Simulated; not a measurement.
# YbNaS2, r2SCAN with spin-orbit coupling: a self-consistent calculation at fixed positions

Program: an electronic-structure code (development build), plane waves with its own PAW datasets. The cell is a known structure type with other elements put in, then strained and with its atoms displaced. It was generated, and needn't be a real material.

## Input

Lengths are in Å, energies in eV and positions fractional. Keys for the starting density, mixing and convergence are left out.

```yaml
crystal:
  lattice:
    - [3.808158, -0.010895, -0.004741]
    - [-1.913514, 3.370075, 0.049718]
    - [-0.001772, -2.150109, 6.542605]
  atoms:
    - { symbol: Yb, position: [0.510619, 0.973232, 0.480673], spin: 1, spin_axis: [-0.00026, -0.31221, 0.95001] }
    - { symbol: Na, position: [0.024472, 0.045043, 0.004985] }
    - { symbol: S, position: [0.217987, 0.454482, 0.730394] }
    - { symbol: S, position: [0.779339, 0.529344, 0.26558] }
kpoints:
  mp_grid: { grid: [6, 6, 3], shift: [0.0, 0.0, 0.0] }
magnetization:
  noncollinear: true
  spin_orbit: true
scf:
  occupations: { method: fermi_dirac }
hamiltonian:
  pseudopotentials: { kind: paw_fr }
  xc: r2scan
basis:
  ecutwfc: 500
```

## Result

- Free energy: -17089.0439 eV per cell, -4272.2610 eV per atom (its zero depends on the PAW datasets)
- Energy extrapolated to zero smearing: -17088.9984 eV per cell
- Valence electrons: 45
- k-points at the start of the run: 108
- Spin: spinor wavefunctions
- Total spin moment of the cell: about (0.0, -0.2, 0.7) μB

Electrons near each atom are the smooth valence density's integral over a sphere (radii in Å: Yb 1.40, Na 1.40, S 1.32). The spheres may overlap, only waves up to 11 Å⁻¹ are summed, and the values aren't ionic charges. The spin moments are the program's own, under a smooth weight round each atom that overlaps its neighbours', so an atom can show some of a neighbour's spin and they needn't add up to the total.

| Atom | Electrons | Spin moment (x, y, z), μB |
|---|---|---|
| Yb 1 | 21.99 | 0.00, -0.19, 0.58 |
| Na 2 | 8.33 | 0.00, 0.00, 0.00 |
| S 3 | 5.39 | 0.00, -0.02, 0.05 |
| S 4 | 5.51 | 0.00, -0.01, 0.03 |

Long-wave Fourier components of the smooth valence density, as its integral over the cell times exp(-iG·r), in electrons:

| h k l | d, Å | Re | Im |
|---|---|---|---|
| 0 0 1 | 6.572 | -14.4 | -2.86 |
| 0 1 -1 | 3.300 | -11.3 | -2.59 |
| 0 0 2 | 3.286 | 17.5 | 3.56 |
| 1 -1 0 | 3.284 | -9.55 | 4.86 |
| 1 0 0 | 3.267 | -9.03 | 0.12 |
| 0 1 0 | 3.211 | 17.4 | 0.63 |
| 1 -1 1 | 3.133 | 17.6 | -1.06 |
| 1 0 -1 | 3.123 | 17.4 | -3.94 |
| 1 -1 -1 | 2.775 | 25.5 | -4.64 |
| 1 0 1 | 2.761 | 26.1 | -0.24 |
| 0 1 -2 | 2.743 | 26.2 | -2.44 |
| 0 1 1 | 2.595 | -6.88 | -6.08 |
| 1 -1 2 | 2.521 | -7.68 | 0.31 |
| 1 0 -2 | 2.519 | -7.55 | 3.86 |

This state isn't known to be the ground state.
